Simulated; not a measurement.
# O6LuSr2Re, r2SCAN: a self-consistent calculation at fixed positions

Program: an electronic-structure code (development build), plane waves with its own PAW datasets. The cell is a known structure type with other elements put in, at an estimated volume. It was generated, and needn't be a real material.

## Input

Lengths are in Å, energies in eV and positions fractional. Keys for the starting density, mixing and convergence are left out.

```yaml
crystal:
  lattice:
    - [0.0, 4.039143, 4.039143]
    - [4.039143, 0.0, 4.039143]
    - [4.039143, 4.039143, 0.0]
  atoms:
    - { symbol: O, position: [0.75, 0.25, 0.25] }
    - { symbol: O, position: [0.25, 0.75, 0.25] }
    - { symbol: O, position: [0.25, 0.75, 0.75] }
    - { symbol: O, position: [0.75, 0.25, 0.75] }
    - { symbol: O, position: [0.25, 0.25, 0.75] }
    - { symbol: O, position: [0.75, 0.75, 0.25] }
    - { symbol: Lu, position: [0.5, 0.5, 0.5] }
    - { symbol: Sr, position: [0.25, 0.25, 0.25] }
    - { symbol: Sr, position: [0.75, 0.75, 0.75] }
    - { symbol: Re, position: [0.0, 0.0, 0.0] }
kpoints:
  mp_grid: { grid: [4, 4, 4], shift: [0.0, 0.0, 0.0] }
magnetization:
  spin_polarized: false
scf:
  occupations: { method: fermi_dirac, width: 0.017 }
  lower_state_search: "off"
hamiltonian:
  pseudopotentials: { kind: paw }
  xc: r2scan
basis:
  ecutwfc: 500
```

## Result

- Free energy: -36157.9025 eV per cell, -3615.7903 eV per atom (its zero depends on the PAW datasets)
- Energy extrapolated to zero smearing: -36157.8997 eV per cell
- Valence electrons: 96
- k-points at the start of the run: 8
- Spin: not polarised

Electrons near each atom are the smooth valence density's integral over a sphere (radii in Å: O 0.95, Lu 1.40, Sr 1.40, Re 1.40). The spheres may overlap, only waves up to 11 Å⁻¹ are summed, and the values aren't ionic charges.

| Atom | Electrons |
|---|---|
| O 1 | 5.78 |
| O 2 | 5.78 |
| O 3 | 5.78 |
| O 4 | 5.78 |
| O 5 | 5.78 |
| O 6 | 5.78 |
| Lu 7 | 24.08 |
| Sr 8 | 7.99 |
| Sr 9 | 7.99 |
| Re 10 | 14.00 |

Long-wave Fourier components of the smooth valence density, as its integral over the cell times exp(-iG·r), in electrons:

| h k l | d, Å | Re | Im |
|---|---|---|---|
| 0 0 1 | 4.664 | -9.73 | 0.00 |
| 0 1 0 | 4.664 | -9.73 | 0.00 |
| 1 0 0 | 4.664 | -9.73 | 0.00 |
| 1 1 1 | 4.664 | -9.73 | 0.00 |
| 0 1 1 | 4.039 | 28.3 | 0.00 |
| 1 0 1 | 4.039 | 28.3 | 0.00 |
| 1 1 0 | 4.039 | 28.3 | 0.00 |
| 0 1 -1 | 2.856 | 24.3 | 0.00 |
| 1 0 -1 | 2.856 | 24.3 | 0.00 |
| 1 1 2 | 2.856 | 24.3 | 0.00 |
| 1 2 1 | 2.856 | 24.3 | 0.00 |
| 1 -1 0 | 2.856 | 24.3 | 0.00 |
| 2 1 1 | 2.856 | 24.3 | 0.00 |
| 0 1 2 | 2.436 | -8.76 | 0.00 |

This state isn't known to be the ground state.
